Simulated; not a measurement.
# Si6F2Be4B2, a composed functional: a self-consistent calculation at fixed positions

Program: an electronic-structure code (development build), plane waves with its own PAW datasets. The cell is a slab in vacuum. It was generated, and needn't be a real material.

## Input

Lengths are in Å, energies in eV and positions fractional. Keys for the starting density, mixing and convergence are left out.

```yaml
crystal:
  lattice:
    - [5.12562, 0.0, 0.0]
    - [0.426076, 9.648689, 0.0]
    - [0.0, 0.0, 20.54866318]
  atoms:
    - { symbol: Si, position: [0.176141, 0.785621, 0.4494468] }
    - { symbol: Si, position: [0.338819, 0.355945, 0.57723063] }
    - { symbol: F, position: [0.529849, 0.00586, 0.41365221] }
    - { symbol: F, position: [0.014463, 0.502211, 0.41544483] }
    - { symbol: Be, position: [0.522205, 0.840856, 0.43930495] }
    - { symbol: Be, position: [0.508521, 0.784805, 0.58634217] }
    - { symbol: Be, position: [0.999481, 0.294207, 0.58634779] }
    - { symbol: Be, position: [0.020642, 0.335342, 0.43627339] }
    - { symbol: B, position: [0.016915, 0.81039, 0.51360472] }
    - { symbol: B, position: [0.511825, 0.31184, 0.51029151] }
    - { symbol: Si, position: [0.821904, 0.313063, 0.51311845] }
    - { symbol: Si, position: [0.35259, 0.291597, 0.4509008] }
    - { symbol: Si, position: [0.680945, 0.82555, 0.51082753] }
    - { symbol: Si, position: [0.156958, 0.851964, 0.57518043] }
kpoints:
  mp_grid: { grid: [4, 2, 1], shift: [0.0, 0.5, 0.0] }
magnetization:
  spin_polarized: false
scf:
  occupations: { method: fermi_dirac }
  lower_state_search: "off"
hamiltonian:
  pseudopotentials: { kind: paw }
  xc:
    exchange: { pbe: { weight: 1.0, kappa: 0.827, mu: 0.2181 } }
    correlation: pbe
efield:
  axis: 3
  dipole_correction: true
basis:
  ecutwfc: 420
```

## Result

- Free energy: -6082.1354 eV per cell, -434.4382 eV per atom (its zero depends on the PAW datasets)
- Energy extrapolated to zero smearing: -6082.0385 eV per cell
- Valence electrons: 52
- k-points at the start of the run: 4
- Spin: not polarised

Electrons near each atom are the smooth valence density's integral over a sphere (radii in Å: Si 1.40, F 0.96, Be 1.31, B 1.15). The spheres may overlap, only waves up to 11 Å⁻¹ are summed, and the values aren't ionic charges.

| Atom | Electrons |
|---|---|
| Si 1 | 3.86 |
| Si 2 | 3.71 |
| F 3 | 6.64 |
| F 4 | 6.65 |
| Be 5 | 3.09 |
| Be 6 | 2.25 |
| Be 7 | 2.39 |
| Be 8 | 3.02 |
| B 9 | 4.16 |
| B 10 | 4.22 |
| Si 11 | 4.37 |
| Si 12 | 4.11 |
| Si 13 | 4.27 |
| Si 14 | 3.99 |

Long-wave Fourier components of the smooth valence density, as its integral over the cell times exp(-iG·r), in electrons:

| h k l | d, Å | Re | Im |
|---|---|---|---|
| 0 0 1 | 20.549 | -46.9 | -4.43 |
| 0 0 2 | 10.274 | 33.5 | 7.84 |
| 0 1 0 | 9.649 | -0.02 | -0.20 |
| 0 1 1 | 8.734 | -0.04 | 0.03 |
| 0 1 -1 | 8.734 | 0.09 | 0.30 |
| 0 1 2 | 7.033 | 0.10 | 0.08 |
| 0 1 -2 | 7.033 | -0.16 | -0.25 |
| 0 0 3 | 6.850 | -16.7 | -9.23 |
| 0 1 3 | 5.585 | -0.16 | -0.05 |
| 0 1 -3 | 5.585 | 0.21 | 0.04 |
| 0 0 4 | 5.137 | 1.49 | 7.98 |
| 1 0 0 | 5.121 | -0.22 | -3.59 |
| 1 0 1 | 4.969 | 0.89 | 3.01 |
| 1 0 -1 | 4.969 | -0.53 | 2.61 |

This state isn't known to be the ground state.
